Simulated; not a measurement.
# NiF3Na, r2SCAN: a self-consistent calculation at fixed positions

Program: an electronic-structure code (development build), plane waves with its own PAW datasets. The cell is a known structure type with other elements put in, at an estimated volume. It was generated, and needn't be a real material.

## Input

Lengths are in Å, energies in eV and positions fractional. Keys for the starting density, mixing and convergence are left out.

```yaml
crystal:
  lattice:
    - [4.10463329, 0.0, 0.0]
    - [0.0, 4.10463329, 0.0]
    - [0.0, 0.0, 4.10463329]
  atoms:
    - { symbol: Ni, position: [0.0, 0.0, 0.0], spin: 2.0 }
    - { symbol: F, position: [0.5, 0.0, 0.0] }
    - { symbol: F, position: [0.0, 0.5, 0.0] }
    - { symbol: F, position: [0.0, 0.0, 0.5] }
    - { symbol: Na, position: [0.5, 0.5, 0.5] }
kpoints:
  mp_grid: { grid: [5, 5, 5], shift: [0.0, 0.0, 0.0] }
magnetization:
  spin_polarized: true
scf:
  occupations: { method: fermi_dirac, width: 0.0177 }
hamiltonian:
  pseudopotentials: { kind: paw }
  xc: r2scan
basis:
  ecutwfc: 500
```

## Result

- Free energy: -9766.6589 eV per cell, -1953.3318 eV per atom (its zero depends on the PAW datasets)
- Energy extrapolated to zero smearing: -9766.6589 eV per cell
- Valence electrons: 48
- k-points at the start of the run: 10
- Spin: collinear
- Total spin moment of the cell: about 2.0 μB

Electrons near each atom are the smooth valence density's integral over a sphere (radii in Å: Ni 1.38, F 0.96, Na 1.40). The spheres may overlap, only waves up to 11 Å⁻¹ are summed, and the values aren't ionic charges. The spin moments are the program's own, from other spheres that don't overlap.

| Atom | Electrons | Spin moment, μB |
|---|---|---|
| Ni 1 | 17.29 | 1.76 |
| F 2 | 6.72 | 0.06 |
| F 3 | 6.72 | 0.06 |
| F 4 | 6.72 | 0.06 |
| Na 5 | 8.05 | 0.00 |

Long-wave Fourier components of the smooth valence density, as the integral over the cell of the density times exp(-iG·r), in electrons:

| h k l | d, Å | Re | Im |
|---|---|---|---|
| 0 0 1 | 4.105 | 13.9 | 0.00 |
| 0 1 0 | 4.105 | 13.9 | 0.00 |
| 1 0 0 | 4.105 | 13.9 | 0.00 |
| 0 1 1 | 2.902 | 14.3 | 0.00 |
| 0 1 -1 | 2.902 | 14.3 | 0.00 |
| 1 0 1 | 2.902 | 14.3 | 0.00 |
| 1 0 -1 | 2.902 | 14.3 | 0.00 |
| 1 1 0 | 2.902 | 14.3 | 0.00 |
| 1 -1 0 | 2.902 | 14.3 | 0.00 |
| 1 1 1 | 2.370 | -8.24 | 0.00 |
| 1 1 -1 | 2.370 | -8.24 | 0.00 |
| 1 -1 1 | 2.370 | -8.24 | 0.00 |
| 1 -1 -1 | 2.370 | -8.24 | 0.00 |
| 0 0 2 | 2.052 | 28.5 | 0.00 |

This state isn't known to be the ground state.
